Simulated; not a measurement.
# Ir2PFeInCo2, PBE: a self-consistent calculation at fixed positions

Program: an electronic-structure code (development build), plane waves with its own PAW datasets. The cell is a stack of two films. It was generated, and needn't be a real material.

## Input

Lengths are in Å, energies in eV and positions fractional. Keys for the starting density, mixing and convergence are left out.

```yaml
crystal:
  lattice:
    - [3.944106, -0.10485, 0.111975]
    - [1.88125, 3.554076, 0.114938]
    - [0.188777, 0.114757, 6.736724]
  atoms:
    - { symbol: Ir, position: [0.987147, 0.964855, 0.107397] }
    - { symbol: Ir, position: [0.677308, 0.654861, 0.29248] }
    - { symbol: P, position: [0.012488, 0.039145, 0.400021] }
    - { symbol: Fe, position: [0.747537, 0.082448, 0.807499] }
    - { symbol: In, position: [0.052217, 0.374037, 0.592185] }
    - { symbol: Co, position: [0.038682, 0.453719, 0.934577] }
    - { symbol: Co, position: [0.383063, 0.784521, 0.692199] }
kpoints:
  mp_grid: { grid: [5, 5, 3], shift: [0.0, 0.0, 0.5] }
magnetization:
  spin_polarized: false
scf:
  occupations: { method: fermi_dirac }
  lower_state_search: "off"
hamiltonian:
  pseudopotentials: { kind: paw }
  xc: pbe
basis:
  ecutwfc: 420
```

## Result

- Free energy: -44947.6836 eV per cell, -6421.0977 eV per atom (its zero depends on the PAW datasets)
- Energy extrapolated to zero smearing: -44947.4909 eV per cell
- Valence electrons: 102
- k-points at the start of the run: 38
- Spin: not polarised

Electrons near each atom are the smooth valence density's integral over a sphere (radii in Å: Ir 1.40, P 1.39, Fe 1.40, In 1.40, Co 1.39). The spheres may overlap, only waves up to 11 Å⁻¹ are summed, and the values aren't ionic charges.

| Atom | Electrons |
|---|---|
| Ir 1 | 16.75 |
| Ir 2 | 16.35 |
| P 3 | 6.34 |
| Fe 4 | 16.32 |
| In 5 | 12.69 |
| Co 6 | 17.21 |
| Co 7 | 17.15 |

Long-wave Fourier components of the smooth valence density, as its integral over the cell times exp(-iG·r), in electrons:

| h k l | d, Å | Re | Im |
|---|---|---|---|
| 0 0 1 | 6.726 | 9.18 | 14.9 |
| 0 1 0 | 3.601 | 1.76 | 8.54 |
| 1 0 0 | 3.533 | 19.7 | 8.30 |
| 1 1 0 | 3.379 | -1.09 | -12.4 |
| 0 0 2 | 3.363 | -13.1 | -1.70 |
| 0 1 1 | 3.223 | 11.7 | -2.99 |
| 1 0 1 | 3.173 | 25.6 | 1.60 |
| 0 1 -1 | 3.129 | -3.75 | -7.78 |
| 1 1 1 | 3.103 | -2.67 | 15.2 |
| 1 0 -1 | 3.085 | 7.11 | 7.92 |
| 1 1 -1 | 2.942 | 4.84 | 14.4 |
| 0 1 2 | 2.503 | -4.16 | -22.6 |
| 1 0 2 | 2.479 | 6.51 | -11.0 |
| 1 1 2 | 2.466 | -20.6 | -6.65 |

This state isn't known to be the ground state.
